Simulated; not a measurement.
# Be2CdS4, PBE: a self-consistent calculation at fixed positions

Program: an electronic-structure code (development build), plane waves with its own PAW datasets. The cell is a known structure type with other elements put in, then strained and with its atoms displaced. It was generated, and needn't be a real material.

## Input

Lengths are in Å, energies in eV and positions fractional. Keys for the starting density, mixing and convergence are left out.

```yaml
crystal:
  lattice:
    - [-0.060654, 5.330888, -0.096341]
    - [5.204339, -0.060654, 0.0373]
    - [2.536975, 2.725174, -5.119914]
  atoms:
    - { symbol: Be, position: [0.501482, 0.43922, 0.023242] }
    - { symbol: Cd, position: [0.019494, 0.014606, 0.963035] }
    - { symbol: Be, position: [0.742445, 0.245881, 0.506094] }
    - { symbol: S, position: [0.373351, 0.3854, 0.763911] }
    - { symbol: S, position: [0.58395, 0.080951, 0.272268] }
    - { symbol: S, position: [0.892824, 0.872349, 0.724078] }
    - { symbol: S, position: [0.139351, 0.607222, 0.293081] }
kpoints:
  mp_grid: { grid: [4, 4, 4], shift: [0.5, 0.5, 0.0] }
magnetization:
  spin_polarized: false
scf:
  occupations: { method: fermi_dirac }
  lower_state_search: "off"
hamiltonian:
  pseudopotentials: { kind: paw }
  xc: pbe
basis:
  ecutwfc: 420
```

## Result

- Free energy: -12049.2961 eV per cell, -1721.3280 eV per atom (its zero depends on the PAW datasets)
- Energy extrapolated to zero smearing: -12049.2082 eV per cell
- Valence electrons: 48
- k-points at the start of the run: 32
- Spin: not polarised

Electrons near each atom are the smooth valence density's integral over a sphere (radii in Å: Be 1.31, Cd 1.40, S 1.32). The spheres may overlap, only waves up to 11 Å⁻¹ are summed, and the values aren't ionic charges.

| Atom | Electrons |
|---|---|
| Be 1 | 1.83 |
| Cd 2 | 19.18 |
| Be 3 | 1.66 |
| S 4 | 5.46 |
| S 5 | 5.25 |
| S 6 | 5.29 |
| S 7 | 5.13 |

Long-wave Fourier components of the smooth valence density, as its integral over the cell times exp(-iG·r), in electrons:

| h k l | d, Å | Re | Im |
|---|---|---|---|
| 0 0 1 | 5.088 | 14.4 | 3.93 |
| 1 0 1 | 4.790 | 13.9 | 2.11 |
| 0 1 0 | 4.658 | 15.6 | -2.19 |
| 1 0 0 | 4.652 | 14.7 | -2.48 |
| 0 1 1 | 4.607 | 15.2 | 1.20 |
| 1 -1 0 | 3.765 | 15.2 | -0.20 |
| 1 1 1 | 3.681 | 14.7 | 1.19 |
| 1 -1 1 | 3.078 | 15.9 | 13.0 |
| 1 1 2 | 3.004 | 13.3 | -6.58 |
| 1 -1 -1 | 2.977 | 14.0 | -13.8 |
| 1 1 0 | 2.961 | 12.9 | 7.24 |
| 1 0 2 | 2.908 | 14.0 | 4.97 |
| 0 1 -1 | 2.859 | 11.6 | -4.24 |
| 0 1 2 | 2.824 | 11.7 | 2.87 |

This state isn't known to be the ground state.
